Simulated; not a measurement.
# Ni4Sb2, a composed functional: a self-consistent calculation at fixed positions

Program: an electronic-structure code (development build), plane waves with its own PAW datasets. The cell is a known structure type with other elements put in, then strained and with its atoms displaced. It was generated, and needn't be a real material.

## Input

Lengths are in Å, energies in eV and positions fractional. Keys for the starting density, mixing and convergence are left out.

```yaml
crystal:
  lattice:
    - [0.027578, 3.633263, 3.655965]
    - [3.713566, -0.019404, 3.702946]
    - [3.704441, 3.67112, -0.010279]
  atoms:
    - { symbol: Ni, position: [0.631329, 0.620658, 0.651909] }
    - { symbol: Ni, position: [0.126188, 0.604853, 0.625763] }
    - { symbol: Ni, position: [0.620609, 0.632646, 0.109979] }
    - { symbol: Ni, position: [0.637823, 0.102945, 0.639211] }
    - { symbol: Sb, position: [0.029771, 0.010276, 0.974999] }
    - { symbol: Sb, position: [0.271027, 0.223793, 0.261405] }
kpoints:
  mp_grid: { grid: [4, 4, 4], shift: [0.5, 0.5, 0.0] }
magnetization:
  spin_polarized: false
scf:
  occupations: { method: fermi_dirac }
  lower_state_search: "off"
hamiltonian:
  pseudopotentials: { kind: paw }
  xc: { exchange: { pbe: 0.75, rpbe: 0.25 }, correlation: pbe }
basis:
  ecutwfc: 420
```

## Result

- Free energy: -36336.0613 eV per cell, -6056.0102 eV per atom (its zero depends on the PAW datasets)
- Energy extrapolated to zero smearing: -36335.9201 eV per cell
- Valence electrons: 102
- k-points at the start of the run: 32
- Spin: not polarised

Electrons near each atom are the smooth valence density's integral over a sphere (radii in Å: Ni 1.38, Sb 1.40). The spheres may overlap, only waves up to 11 Å⁻¹ are summed, and the values aren't ionic charges.

| Atom | Electrons |
|---|---|
| Ni 1 | 17.49 |
| Ni 2 | 17.49 |
| Ni 3 | 17.47 |
| Ni 4 | 17.48 |
| Sb 5 | 12.98 |
| Sb 6 | 12.96 |

Long-wave Fourier components of the smooth valence density, as its integral over the cell times exp(-iG·r), in electrons:

| h k l | d, Å | Re | Im |
|---|---|---|---|
| 0 1 0 | 4.279 | -8.65 | 10.6 |
| 0 0 1 | 4.265 | -7.66 | 16.4 |
| 1 1 1 | 4.249 | -6.79 | -15.7 |
| 1 0 0 | 4.207 | -11.5 | 9.74 |
| 0 1 1 | 3.695 | -1.72 | 0.22 |
| 1 1 0 | 3.684 | -3.45 | -3.00 |
| 1 0 1 | 3.662 | -7.01 | 2.18 |
| 1 2 1 | 2.622 | 15.4 | 3.71 |
| 0 1 -1 | 2.618 | 15.3 | 3.20 |
| 1 1 2 | 2.608 | 16.3 | 1.71 |
| 1 0 -1 | 2.596 | 15.0 | -0.45 |
| 1 -1 0 | 2.594 | 15.5 | 1.34 |
| 2 1 1 | 2.577 | 15.2 | -2.13 |
| 1 2 0 | 2.236 | 22.0 | 19.8 |

This state isn't known to be the ground state.
